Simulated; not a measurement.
# Cl6Gd4, PBE: a self-consistent calculation at fixed positions

Program: an electronic-structure code (development build), plane waves with its own PAW datasets. The cell is a slab in vacuum. It was generated, and needn't be a real material.

## Input

Lengths are in Å, energies in eV and positions fractional. Keys for the starting density, mixing and convergence are left out.

```yaml
crystal:
  lattice:
    - [3.899293, 0.0, 0.0]
    - [-0.02164, 13.929693, 0.0]
    - [0.0, 0.0, 12.185707]
  atoms:
    - { symbol: Cl, position: [0.345852, 0.845109, 0.321437] }
    - { symbol: Cl, position: [0.203989, 0.583096, 0.083548] }
    - { symbol: Cl, position: [0.341037, 0.993928, 0.107212] }
    - { symbol: Cl, position: [0.323013, 0.420558, 0.30829] }
    - { symbol: Gd, position: [0.747972, 0.15361, 0.092365], spin: 7.0 }
    - { symbol: Gd, position: [0.750582, 0.291078, 0.299005], spin: 7.0 }
    - { symbol: Cl, position: [0.702036, 0.630623, 0.345067] }
    - { symbol: Cl, position: [0.764359, 0.782378, 0.076841] }
    - { symbol: Gd, position: [0.345419, 0.376196, 0.079568], spin: 7.0 }
    - { symbol: Gd, position: [0.146441, 0.046981, 0.332361], spin: -7.0 }
kpoints:
  mp_grid: { grid: [5, 2, 1], shift: [0.5, 0.5, 0.0] }
magnetization:
  spin_polarized: true
scf:
  occupations: { method: gaussian, width: 0.0411 }
hamiltonian:
  pseudopotentials: { kind: paw }
  xc: pbe
basis:
  ecutwfc: 420
```

## Result

- Free energy: -43809.9069 eV per cell, -4380.9907 eV per atom (its zero depends on the PAW datasets)
- Energy extrapolated to zero smearing: -43809.8996 eV per cell
- Valence electrons: 114
- k-points at the start of the run: 5
- Spin: collinear
- Total spin moment of the cell: about 13.2 μB

Electrons near each atom are the smooth valence density's integral over a sphere (radii in Å: Cl 1.28, Gd 1.40). The spheres may overlap, only waves up to 11 Å⁻¹ are summed, and the values aren't ionic charges. The spin moments are the program's own, from other spheres that don't overlap.

| Atom | Electrons | Spin moment, μB |
|---|---|---|
| Cl 1 | 6.04 | -0.02 |
| Cl 2 | 6.04 | -0.09 |
| Cl 3 | 6.15 | 0.00 |
| Cl 4 | 6.26 | -0.02 |
| Gd 5 | 15.67 | 6.97 |
| Gd 6 | 15.78 | 6.81 |
| Cl 7 | 5.93 | -0.62 |
| Cl 8 | 5.90 | -0.69 |
| Gd 9 | 15.60 | 6.96 |
| Gd 10 | 15.54 | -6.89 |

Long-wave Fourier components of the smooth valence density, as its integral over the cell times exp(-iG·r), in electrons:

| h k l | d, Å | Re | Im |
|---|---|---|---|
| 0 1 0 | 13.930 | 5.04 | -30.1 |
| 0 0 1 | 12.186 | 23.8 | -77.8 |
| 0 1 1 | 9.172 | -26.6 | -15.1 |
| 0 1 -1 | 9.172 | 17.3 | -4.26 |
| 0 2 0 | 6.965 | -2.31 | 2.08 |
| 0 0 2 | 6.093 | -8.90 | -6.88 |
| 0 2 1 | 6.047 | -1.44 | 1.84 |
| 0 2 -1 | 6.047 | -6.81 | -0.93 |
| 0 1 2 | 5.582 | -10.9 | 10.6 |
| 0 1 -2 | 5.582 | 2.72 | 1.53 |
| 0 3 0 | 4.643 | 14.7 | -12.4 |
| 0 2 2 | 4.586 | -0.14 | -0.86 |
| 0 2 -2 | 4.586 | 2.34 | -8.45 |
| 0 3 1 | 4.339 | -14.1 | -21.3 |

A later search on this cell and these settings reached a state 1.9 meV per atom lower, so the state above isn't the ground state.
